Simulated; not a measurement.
# LaB6, a composed functional: a self-consistent calculation at fixed positions

Program: an electronic-structure code (development build), plane waves with its own PAW datasets. The cell is strained, with displaced atoms. It was generated, and needn't be a real material.

## Input

Lengths are in Å, energies in eV and positions fractional. Keys for the starting density, mixing and convergence are left out.

```yaml
crystal:
  lattice:
    - [4.017942, -0.042619, -0.096244]
    - [-0.042619, 4.265442, 0.003011]
    - [-0.096244, 0.003011, 4.141925]
  atoms:
    - { symbol: La, position: [0.959995, 0.012342, 0.050285] }
    - { symbol: B, position: [0.130771, 0.473722, 0.516344] }
    - { symbol: B, position: [0.543419, 0.189061, 0.518129] }
    - { symbol: B, position: [0.812161, 0.480203, 0.420366] }
    - { symbol: B, position: [0.464607, 0.798868, 0.472247] }
    - { symbol: B, position: [0.516612, 0.496152, 0.174142] }
    - { symbol: B, position: [0.553908, 0.530142, 0.705198] }
kpoints:
  mp_grid: { grid: [3, 3, 3], shift: [0, 0, 0] }
magnetization:
  spin_polarized: false
scf:
  occupations: { method: fermi_dirac, width: 0.1116 }
hamiltonian:
  pseudopotentials: { kind: paw }
  xc:
    exchange: pbe
    correlation: pbe
    exx: { coeff: 0.143, omega: 0.339 }
basis:
  ecutwfc: 420
```

## Result

The hybrid ran on the mesh above. Its free energy and density were then corrected to a 5×4×4 mesh, by adding the change that a PBE run showed between the two meshes.

- Free energy: -7186.6337 eV per cell, -1026.6620 eV per atom (its zero depends on the PAW datasets)
- Valence electrons: 29
- k-points at the start of the run: 14
- Spin: not polarised

Electrons near each atom are the smooth valence density's integral over a sphere (radii in Å: La 1.40, B 1.15). The spheres may overlap, only waves up to 11 Å⁻¹ are summed, and the values aren't ionic charges.

| Atom | Electrons |
|---|---|
| La 1 | 8.28 |
| B 2 | 3.50 |
| B 3 | 3.45 |
| B 4 | 4.39 |
| B 5 | 3.53 |
| B 6 | 3.33 |
| B 7 | 3.76 |

Long-wave Fourier components of the smooth valence density, as its integral over the cell times exp(-iG·r), in electrons:

| h k l | d, Å | Re | Im |
|---|---|---|---|
| 0 1 0 | 4.265 | -0.54 | -0.70 |
| 0 0 1 | 4.138 | -1.60 | -2.75 |
| 1 0 0 | 4.014 | 0.24 | 2.94 |
| 0 1 1 | 2.971 | 5.03 | -0.77 |
| 0 1 -1 | 2.969 | 5.23 | 0.75 |
| 1 -1 0 | 2.953 | 3.33 | 0.87 |
| 1 0 -1 | 2.952 | 3.86 | 2.02 |
| 1 1 0 | 2.893 | 4.41 | -0.80 |
| 1 0 1 | 2.816 | 4.64 | -0.77 |
| 1 -1 -1 | 2.445 | 4.73 | 1.09 |
| 1 1 -1 | 2.409 | 4.10 | 1.53 |
| 1 -1 1 | 2.365 | 4.30 | 0.34 |
| 1 1 1 | 2.335 | 3.19 | 0.20 |
| 0 2 0 | 2.132 | 3.31 | -0.18 |

This state isn't known to be the ground state.
